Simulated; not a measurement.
# F4Br3P4, r2SCAN: a self-consistent calculation at fixed positions

Program: an electronic-structure code (development build), plane waves with its own PAW datasets. The cell is a crystal's, with a point defect. It was generated, and needn't be a real material.

## Input

Lengths are in Å, energies in eV and positions fractional. Keys for the starting density, mixing and convergence are left out.

```yaml
crystal:
  lattice:
    - [6.237786, 0.09809, 0.231974]
    - [0.069893, 4.233296, 0.078041]
    - [0.383821, 0.181221, 9.661408]
  atoms:
    - { symbol: F, position: [0.427735, 0.222068, 0.52141] }
    - { symbol: F, position: [0.129773, 0.780571, 0.016165] }
    - { symbol: F, position: [0.898642, 0.266959, 0.965673] }
    - { symbol: F, position: [0.60399, 0.761791, 0.475732] }
    - { symbol: Br, position: [0.397636, 0.249984, 0.878486] }
    - { symbol: Br, position: [0.118578, 0.779773, 0.373931] }
    - { symbol: Br, position: [0.908273, 0.248568, 0.640643] }
    - { symbol: P, position: [0.197833, 0.242349, 0.077135] }
    - { symbol: P, position: [0.286591, 0.728467, 0.605257] }
    - { symbol: P, position: [0.745281, 0.265198, 0.428932] }
    - { symbol: P, position: [0.782223, 0.756707, 0.903214] }
kpoints:
  mp_grid: { grid: [3, 4, 2], shift: [0.5, 0.0, 0.5] }
magnetization:
  spin_polarized: false
scf:
  occupations: { method: methfessel_paxton, width: 0.0659 }
  lower_state_search: "off"
hamiltonian:
  pseudopotentials: { kind: paw }
  xc: r2scan
basis:
  ecutwfc: 500
```

## Result

- Free energy: -14643.0014 eV per cell, -1331.1819 eV per atom (its zero depends on the PAW datasets)
- Energy extrapolated to zero smearing: -14643.0007 eV per cell
- Valence electrons: 69
- k-points at the start of the run: 12
- Spin: not polarised

Electrons near each atom are the smooth valence density's integral over a sphere (radii in Å: F 0.96, Br 1.40, P 1.39). The spheres may overlap, only waves up to 11 Å⁻¹ are summed, and the values aren't ionic charges.

| Atom | Electrons |
|---|---|
| F 1 | 6.62 |
| F 2 | 6.62 |
| F 3 | 6.61 |
| F 4 | 6.62 |
| Br 5 | 6.10 |
| Br 6 | 5.97 |
| Br 7 | 6.00 |
| P 8 | 4.04 |
| P 9 | 3.72 |
| P 10 | 3.87 |
| P 11 | 3.70 |

Long-wave Fourier components of the smooth valence density, as its integral over the cell times exp(-iG·r), in electrons:

| h k l | d, Å | Re | Im |
|---|---|---|---|
| 0 0 1 | 9.636 | -3.89 | 6.74 |
| 1 0 0 | 6.221 | 4.06 | -3.62 |
| 1 0 1 | 5.418 | 11.2 | -6.09 |
| 1 0 -1 | 5.055 | 16.8 | -1.96 |
| 0 0 2 | 4.818 | 29.1 | 6.36 |
| 0 1 0 | 4.230 | 2.56 | -4.14 |
| 1 0 2 | 3.958 | -7.04 | -2.14 |
| 0 1 1 | 3.924 | 6.33 | -3.78 |
| 0 1 -1 | 3.824 | -7.94 | -2.13 |
| 1 0 -2 | 3.676 | 3.05 | 1.82 |
| 1 1 0 | 3.548 | 3.22 | -0.09 |
| 1 -1 0 | 3.450 | -3.95 | -3.27 |
| 1 1 1 | 3.411 | 4.75 | -1.34 |
| 1 -1 1 | 3.262 | -4.06 | -1.03 |

This state isn't known to be the ground state.
